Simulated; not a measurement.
# CsFe2B2, HSE06: a self-consistent calculation at fixed positions

Program: an electronic-structure code (development build), plane waves with its own PAW datasets. The cell is a known structure type with other elements put in, at an estimated volume. It was generated, and needn't be a real material.

## Input

Lengths are in Å, energies in eV and positions fractional. Keys for the starting density, mixing and convergence are left out.

```yaml
crystal:
  lattice:
    - [0.0, 3.906197, 0.0]
    - [3.906197, 0.0, 0.0]
    - [1.953098, 1.953098, -5.213232]
  atoms:
    - { symbol: Cs, position: [0.0, 0.0, 0.0], spin: 0.0 }
    - { symbol: Fe, position: [0.75, 0.25, 0.5], spin: 4.0 }
    - { symbol: Fe, position: [0.25, 0.75, 0.5], spin: 4.0 }
    - { symbol: B, position: [0.375, 0.375, 0.25], spin: 0.0 }
    - { symbol: B, position: [0.625, 0.625, 0.75], spin: 0.0 }
kpoints:
  mp_grid: { grid: [3, 3, 2], shift: [0, 0, 0] }
magnetization:
  spin_polarized: true
scf:
  occupations: { method: fermi_dirac }
hamiltonian:
  pseudopotentials: { kind: paw }
  xc: hse06
basis:
  ecutwfc: 420
```

## Result

The hybrid ran on the mesh above. Its free energy and density were then corrected to a 5×5×4 mesh, by adding the change that a PBE run showed between the two meshes.

- Free energy: -14939.7453 eV per cell, -2987.9491 eV per atom (its zero depends on the PAW datasets)
- Valence electrons: 47
- k-points at the start of the run: 8
- Spin: collinear
- Total spin moment of the cell: about 4.1 μB

Electrons near each atom are the smooth valence density's integral over a sphere (radii in Å: Cs 1.40, Fe 1.40, B 1.15). The spheres may overlap, only waves up to 11 Å⁻¹ are summed, and the values aren't ionic charges. The spin moments are the program's own, from other spheres that don't overlap.

| Atom | Electrons | Spin moment, μB |
|---|---|---|
| Cs 1 | 6.79 | -0.10 |
| Fe 2 | 15.45 | 2.94 |
| Fe 3 | 15.45 | 2.94 |
| B 4 | 2.47 | -0.57 |
| B 5 | 2.47 | -0.57 |

Long-wave Fourier components of the smooth valence density, as its integral over the cell times exp(-iG·r), in electrons:

| h k l | d, Å | Re | Im |
|---|---|---|---|
| 0 0 1 | 5.213 | -22.1 | 0.00 |
| 0 1 0 | 3.658 | 1.65 | 0.00 |
| 0 1 1 | 3.658 | 1.65 | 0.00 |
| 1 0 0 | 3.658 | 1.65 | 0.00 |
| 1 0 1 | 3.658 | 1.65 | 0.00 |
| 1 1 1 | 2.762 | -17.0 | 0.00 |
| 1 -1 0 | 2.762 | -17.0 | 0.00 |
| 0 0 2 | 2.607 | 20.9 | 0.00 |
| 0 1 2 | 2.596 | 3.58 | 0.00 |
| 1 0 2 | 2.596 | 3.58 | 0.00 |
| 0 1 -1 | 2.596 | 3.56 | 0.00 |
| 1 0 -1 | 2.596 | 3.56 | 0.00 |
| 1 1 2 | 2.441 | 21.6 | 0.00 |
| 1 -1 1 | 2.441 | 21.6 | 0.00 |

This state isn't known to be the ground state.
